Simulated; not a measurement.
# Cm2O4, PBE: a self-consistent calculation at fixed positions

Program: an electronic-structure code (development build), plane waves with its own PAW datasets. The cell is a known structure type with other elements put in, at an estimated volume. It was generated, and needn't be a real material.

## Input

Lengths are in Å, energies in eV and positions fractional. Keys for the starting density, mixing and convergence are left out.

```yaml
crystal:
  lattice:
    - [2.67496193, 2.67496193, 0.0]
    - [-2.67496193, 2.67496193, 0.0]
    - [0.0, 0.0, 5.34992387]
  atoms:
    - { symbol: Cm, position: [0.0, 0.0, 0.0], spin: 6.0 }
    - { symbol: Cm, position: [0.5, 0.5, 0.5], spin: 6.0 }
    - { symbol: O, position: [0.5, 0.0, 0.25] }
    - { symbol: O, position: [0.0, 0.5, 0.75] }
    - { symbol: O, position: [0.5, 0.0, 0.75] }
    - { symbol: O, position: [0.0, 0.5, 0.25] }
kpoints:
  mp_grid: { grid: [5, 5, 4], shift: [0.0, 0.0, 0.5] }
magnetization:
  spin_polarized: true
scf:
  occupations: { method: fermi_dirac, width: 0.0105 }
hamiltonian:
  pseudopotentials: { kind: paw }
  xc: pbe
basis:
  ecutwfc: 420
```

## Result

- Free energy: -34665.1577 eV per cell, -5777.5263 eV per atom (its zero depends on the PAW datasets)
- Energy extrapolated to zero smearing: -34665.1571 eV per cell
- Valence electrons: 60
- k-points at the start of the run: 12
- Spin: collinear
- Total spin moment of the cell: about 12.0 μB

Electrons near each atom are the smooth valence density's integral over a sphere (radii in Å: Cm 1.40, O 0.95). The spheres may overlap, only waves up to 11 Å⁻¹ are summed, and the values aren't ionic charges. The spin moments are the program's own, from other spheres that don't overlap.

| Atom | Electrons | Spin moment, μB |
|---|---|---|
| Cm 1 | 15.53 | 5.72 |
| Cm 2 | 15.53 | 5.72 |
| O 3 | 5.70 | -0.10 |
| O 4 | 5.70 | -0.10 |
| O 5 | 5.70 | -0.10 |
| O 6 | 5.70 | -0.10 |

Long-wave Fourier components of the smooth valence density, as its integral over the cell times exp(-iG·r), in electrons:

| h k l | d, Å | Re | Im |
|---|---|---|---|
| 0 1 1 | 3.089 | 19.7 | 0.00 |
| 0 1 -1 | 3.089 | 19.7 | 0.00 |
| 1 0 1 | 3.089 | 19.7 | 0.00 |
| 1 0 -1 | 3.089 | 19.7 | 0.00 |
| 0 0 2 | 2.675 | 0.10 | 0.00 |
| 1 1 0 | 2.675 | 0.11 | 0.00 |
| 1 -1 0 | 2.675 | 0.11 | 0.00 |
| 1 1 2 | 1.891 | 20.8 | 0.00 |
| 1 1 -2 | 1.891 | 20.8 | 0.00 |
| 1 -1 2 | 1.891 | 20.8 | 0.00 |
| 1 -1 -2 | 1.891 | 20.8 | 0.00 |
| 0 2 0 | 1.891 | 20.8 | 0.00 |
| 2 0 0 | 1.891 | 20.8 | 0.00 |
| 0 1 3 | 1.613 | 6.61 | 0.00 |

This state isn't known to be the ground state. An open f shell has many self-consistent states, and a run often ends in a higher one.
